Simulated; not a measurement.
# Co4Pb3SiS4, PBE: a self-consistent calculation at fixed positions

Program: an electronic-structure code (development build), plane waves with its own PAW datasets. The cell is a crystal's, with a point defect. It was generated, and needn't be a real material.

## Input

Lengths are in Å, energies in eV and positions fractional. Keys for the starting density, mixing and convergence are left out.

```yaml
crystal:
  lattice:
    - [4.841732, -0.078623, -0.101212]
    - [-0.169357, 5.783765, 3.689302]
    - [0.019481, -5.784304, 3.690176]
  atoms:
    - { symbol: Co, position: [0.283548, 0.014843, 0.026072] }
    - { symbol: Co, position: [0.297741, 0.512628, 0.508334] }
    - { symbol: Co, position: [0.748304, 0.500117, 0.013515] }
    - { symbol: Co, position: [0.725624, 0.999454, 0.497369] }
    - { symbol: Pb, position: [0.034881, 0.666819, 0.315163] }
    - { symbol: Si, position: [0.037324, 0.188169, 0.81006] }
    - { symbol: Pb, position: [0.973188, 0.198689, 0.308058] }
    - { symbol: Pb, position: [0.9807, 0.682951, 0.794808] }
    - { symbol: S, position: [0.417957, 0.833724, 0.184116] }
    - { symbol: S, position: [0.451168, 0.308087, 0.686262] }
    - { symbol: S, position: [0.545629, 0.298255, 0.190387] }
    - { symbol: S, position: [0.548272, 0.838804, 0.679275] }
kpoints:
  mp_grid: { grid: [4, 3, 3], shift: [0.0, 0.5, 0.5] }
magnetization:
  spin_polarized: false
scf:
  occupations: { method: fermi_dirac }
  lower_state_search: "off"
hamiltonian:
  pseudopotentials: { kind: paw }
  xc: pbe
basis:
  ecutwfc: 420
```

## Result

- Free energy: -60466.6332 eV per cell, -5038.8861 eV per atom (its zero depends on the PAW datasets)
- Energy extrapolated to zero smearing: -60466.4685 eV per cell
- Valence electrons: 138
- k-points at the start of the run: 19
- Spin: not polarised

Electrons near each atom are the smooth valence density's integral over a sphere (radii in Å: Co 1.39, Pb 1.40, Si 1.40, S 1.32). The spheres may overlap, only waves up to 11 Å⁻¹ are summed, and the values aren't ionic charges.

| Atom | Electrons |
|---|---|
| Co 1 | 17.33 |
| Co 2 | 17.15 |
| Co 3 | 16.84 |
| Co 4 | 16.99 |
| Pb 5 | 12.35 |
| Si 6 | 3.12 |
| Pb 7 | 12.33 |
| Pb 8 | 12.22 |
| S 9 | 5.52 |
| S 10 | 5.32 |
| S 11 | 5.54 |
| S 12 | 5.45 |

Long-wave Fourier components of the smooth valence density, as its integral over the cell times exp(-iG·r), in electrons:

| h k l | d, Å | Re | Im |
|---|---|---|---|
| 0 0 1 | 6.221 | -5.02 | -11.2 |
| 0 1 0 | 6.215 | -4.02 | 6.05 |
| 0 1 -1 | 5.782 | 8.79 | 3.28 |
| 1 0 0 | 4.837 | 7.68 | 0.06 |
| 1 -1 0 | 3.917 | -8.91 | -6.62 |
| 1 0 -1 | 3.851 | 1.75 | 6.30 |
| 1 0 1 | 3.787 | -1.99 | -6.17 |
| 1 -1 1 | 3.771 | 0.69 | -51.3 |
| 1 1 0 | 3.724 | -4.46 | 6.84 |
| 0 1 1 | 3.687 | -7.79 | -4.40 |
| 1 1 -1 | 3.652 | 3.90 | -44.3 |
| 0 1 -2 | 3.418 | 5.85 | 0.06 |
| 0 2 -1 | 3.414 | 6.88 | 0.44 |
| 0 0 2 | 3.111 | 24.6 | 0.47 |

This state isn't known to be the ground state.
